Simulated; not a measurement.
# Sn2S2Ni3, r2SCAN: a self-consistent calculation at fixed positions

Program: an electronic-structure code (development build), plane waves with its own PAW datasets. The cell is a slab in vacuum. It was generated, and needn't be a real material.

## Input

Lengths are in Å, energies in eV and positions fractional. Keys for the starting density, mixing and convergence are left out.

```yaml
crystal:
  lattice:
    - [5.415464, 0.0, 0.0]
    - [2.701206, 4.745416, 0.0]
    - [0.0, 0.0, 12.294476]
  atoms:
    - { symbol: Sn, position: [0.678714, 0.719793, 0.221727] }
    - { symbol: S, position: [0.309162, 0.33553, 0.113873] }
    - { symbol: S, position: [0.069229, 0.083805, 0.322128] }
    - { symbol: Ni, position: [0.699078, 0.201007, 0.214452] }
    - { symbol: Ni, position: [0.529164, 0.543497, 0.039314] }
    - { symbol: Ni, position: [0.206627, 0.692086, 0.220737] }
    - { symbol: Sn, position: [0.038328, 0.03252, 0.037862] }
kpoints:
  mp_grid: { grid: [4, 4, 1], shift: [0.5, 0.5, 0.0] }
magnetization:
  spin_polarized: false
scf:
  occupations: { method: gaussian, width: 0.071 }
  lower_state_search: "off"
hamiltonian:
  pseudopotentials: { kind: paw }
  xc: r2scan
basis:
  ecutwfc: 500
```

## Result

- Free energy: -31423.7117 eV per cell, -4489.1017 eV per atom (its zero depends on the PAW datasets)
- Energy extrapolated to zero smearing: -31423.6968 eV per cell
- Valence electrons: 94
- k-points at the start of the run: 8
- Spin: not polarised

Electrons near each atom are the smooth valence density's integral over a sphere (radii in Å: Sn 1.40, S 1.32, Ni 1.38). The spheres may overlap, only waves up to 11 Å⁻¹ are summed, and the values aren't ionic charges.

| Atom | Electrons |
|---|---|
| Sn 1 | 12.12 |
| S 2 | 5.47 |
| S 3 | 5.25 |
| Ni 4 | 17.80 |
| Ni 5 | 17.53 |
| Ni 6 | 17.81 |
| Sn 7 | 12.11 |

Long-wave Fourier components of the smooth valence density, as its integral over the cell times exp(-iG·r), in electrons:

| h k l | d, Å | Re | Im |
|---|---|---|---|
| 0 0 1 | 12.294 | 41.4 | -64.1 |
| 0 0 2 | 6.147 | -18.8 | -31.8 |
| 0 1 0 | 4.745 | -5.99 | 6.49 |
| 1 0 0 | 4.706 | -8.13 | 3.94 |
| 1 1 0 | 4.701 | 40.9 | 0.55 |
| 0 1 1 | 4.427 | -1.78 | 3.67 |
| 0 1 -1 | 4.427 | -14.5 | -0.76 |
| 1 0 1 | 4.395 | -3.91 | 4.48 |
| 1 0 -1 | 4.395 | -13.9 | -3.70 |
| 1 1 1 | 4.391 | 31.8 | -27.1 |
| 1 1 -1 | 4.391 | 15.3 | 18.1 |
| 0 0 3 | 4.098 | -2.22 | 14.2 |
| 0 1 2 | 3.756 | -2.24 | 0.83 |
| 0 1 -2 | 3.756 | -5.56 | -13.9 |

This state isn't known to be the ground state.
